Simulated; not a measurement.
# Si2O6Na4, PBE: a self-consistent calculation at fixed positions

Program: an electronic-structure code (development build), plane waves with its own PAW datasets. The cell is strained, with displaced atoms. It was generated, and needn't be a real material.

## Input

Lengths are in Å, energies in eV and positions fractional. Keys for the starting density, mixing and convergence are left out.

```yaml
crystal:
  lattice:
    - [-0.023707, 5.990773, -0.068086]
    - [5.198051, -3.015923, 0.031817]
    - [0.002053, 0.054401, -4.847883]
  atoms:
    - { symbol: Si, position: [0.169709, 0.013713, 0.435865] }
    - { symbol: Si, position: [0.835799, 0.000101, 0.913223] }
    - { symbol: O, position: [0.415383, 0.271725, 0.484884] }
    - { symbol: O, position: [0.577688, 0.726805, 0.977968] }
    - { symbol: O, position: [0.128516, 0.71359, 0.481811] }
    - { symbol: O, position: [0.807726, 0.222561, 0.046204] }
    - { symbol: Na, position: [0.499353, 0.332558, 0.018146] }
    - { symbol: Na, position: [0.504007, 0.676704, 0.487406] }
    - { symbol: Na, position: [0.169738, 0.655902, 0.044613] }
    - { symbol: Na, position: [0.864529, 0.326874, 0.472105] }
    - { symbol: O, position: [0.105131, 0.020012, 0.136898] }
    - { symbol: O, position: [0.924133, 0.988023, 0.612064] }
kpoints:
  mp_grid: { grid: [4, 4, 4], shift: [0.0, 0.0, 0.5] }
magnetization:
  spin_polarized: false
scf:
  occupations: { method: fermi_dirac }
  lower_state_search: "off"
hamiltonian:
  pseudopotentials: { kind: paw }
  xc: pbe
basis:
  ecutwfc: 420
```

## Result

- Free energy: -10632.5951 eV per cell, -886.0496 eV per atom (its zero depends on the PAW datasets)
- Energy extrapolated to zero smearing: -10632.5951 eV per cell
- Valence electrons: 80
- k-points at the start of the run: 32
- Spin: not polarised

Electrons near each atom are the smooth valence density's integral over a sphere (radii in Å: Si 1.40, O 0.95, Na 1.40). The spheres may overlap, only waves up to 11 Å⁻¹ are summed, and the values aren't ionic charges.

| Atom | Electrons |
|---|---|
| Si 1 | 8.13 |
| Si 2 | 7.20 |
| O 3 | 5.89 |
| O 4 | 5.83 |
| O 5 | 5.78 |
| O 6 | 5.86 |
| Na 7 | 8.58 |
| Na 8 | 8.47 |
| Na 9 | 8.49 |
| Na 10 | 8.64 |
| O 11 | 5.98 |
| O 12 | 6.06 |

Long-wave Fourier components of the smooth valence density, as the integral over the cell of the density times exp(-iG·r), in electrons:

| h k l | d, Å | Re | Im |
|---|---|---|---|
| 1 -1 0 | 5.205 | 1.68 | 2.10 |
| 0 1 0 | 5.186 | -1.59 | -0.72 |
| 1 0 0 | 5.169 | 0.92 | -0.78 |
| 0 0 1 | 4.847 | -1.16 | -7.38 |
| 1 -1 1 | 3.581 | -5.11 | 2.72 |
| 1 0 1 | 3.571 | -9.34 | -1.52 |
| 0 1 1 | 3.543 | -2.06 | 0.79 |
| 0 1 -1 | 3.539 | 2.91 | -2.65 |
| 1 -1 -1 | 3.514 | 3.89 | -5.60 |
| 1 0 -1 | 3.501 | 1.33 | 1.55 |
| 1 -2 0 | 3.005 | 24.8 | -0.17 |
| 2 -1 0 | 2.995 | -27.7 | -0.51 |
| 1 1 0 | 2.984 | 23.2 | 1.44 |
| 2 -2 0 | 2.602 | 11.2 | -5.02 |

This state isn't known to be the ground state.
